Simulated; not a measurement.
# Ge2ThRu2, a composed functional +U: a self-consistent calculation at fixed positions

Program: an electronic-structure code (development build), plane waves with its own PAW datasets. The cell is a known structure type with other elements put in, then strained and with its atoms displaced. It was generated, and needn't be a real material.

## Input

Lengths are in Å, energies in eV and positions fractional. Keys for the starting density, mixing and convergence are left out.

```yaml
crystal:
  lattice:
    - [0.06642, 4.220307, -0.096357]
    - [4.13072, 0.06642, 0.033213]
    - [2.059822, 2.25578, -5.025459]
  atoms:
    - { symbol: Ge, position: [0.397211, 0.378635, 0.214135] }
    - { symbol: Ge, position: [0.603599, 0.618188, 0.779973] }
    - { symbol: Th, position: [0.978123, 0.028395, 0.988547] }
    - { symbol: Ru, position: [0.726572, 0.249961, 0.501633] }
    - { symbol: Ru, position: [0.228154, 0.73204, 0.524959] }
kpoints:
  mp_grid: { grid: [5, 5, 4], shift: [0.5, 0.5, 0.0] }
magnetization:
  spin_polarized: false
scf:
  occupations: { method: fermi_dirac }
  lower_state_search: "off"
hamiltonian:
  pseudopotentials: { kind: paw }
  xc:
    exchange: { pbe: { weight: 1.0, kappa: 0.979, mu: 0.2253 } }
    correlation: pbe
  hubbard:
    projectors: all-electron-ortho-atomic
    sites: [{ species: Ru, l: d, u: 3.15, j: 0.92 }]
basis:
  ecutwfc: 420
```

## Result

- Free energy: -33620.1938 eV per cell, -6724.0388 eV per atom (its zero depends on the PAW datasets)
- Energy extrapolated to zero smearing: -33620.1353 eV per cell
- Valence electrons: 72
- k-points at the start of the run: 51
- Spin: not polarised

Electrons near each atom are the smooth valence density's integral over a sphere (radii in Å: Ge 1.40, Th 1.40, Ru 1.40). The spheres may overlap, only waves up to 11 Å⁻¹ are summed, and the values aren't ionic charges.

| Atom | Electrons |
|---|---|
| Ge 1 | 13.55 |
| Ge 2 | 13.72 |
| Th 3 | 8.60 |
| Ru 4 | 15.36 |
| Ru 5 | 15.39 |

Eigenvalues of the Hubbard occupation matrices (for one spin):

- Ru 4 4d: 0.64 0.74 0.77 0.77 0.84
- Ru 5 4d: 0.64 0.74 0.76 0.78 0.84

Long-wave Fourier components of the smooth valence density, as the integral over the cell of the density times exp(-iG·r), in electrons:

| h k l | d, Å | Re | Im |
|---|---|---|---|
| 0 0 1 | 4.989 | -13.8 | 2.87 |
| 1 0 1 | 3.948 | -8.96 | 1.12 |
| 0 1 0 | 3.838 | -11.6 | -1.29 |
| 1 0 0 | 3.821 | -11.8 | 0.83 |
| 0 1 1 | 3.792 | -12.6 | -1.12 |
| 1 1 1 | 2.998 | 3.84 | -1.64 |
| 1 -1 0 | 2.903 | 3.49 | -0.75 |
| 1 0 2 | 2.671 | 8.93 | 1.20 |
| 0 1 -1 | 2.612 | 14.0 | -0.46 |
| 1 1 2 | 2.593 | 23.6 | 0.99 |
| 0 1 2 | 2.569 | 11.0 | 0.07 |
| 1 -1 1 | 2.558 | 20.4 | 1.01 |
| 1 0 -1 | 2.555 | 8.88 | -0.24 |
| 1 1 0 | 2.547 | 21.5 | 3.16 |

This state isn't known to be the ground state.
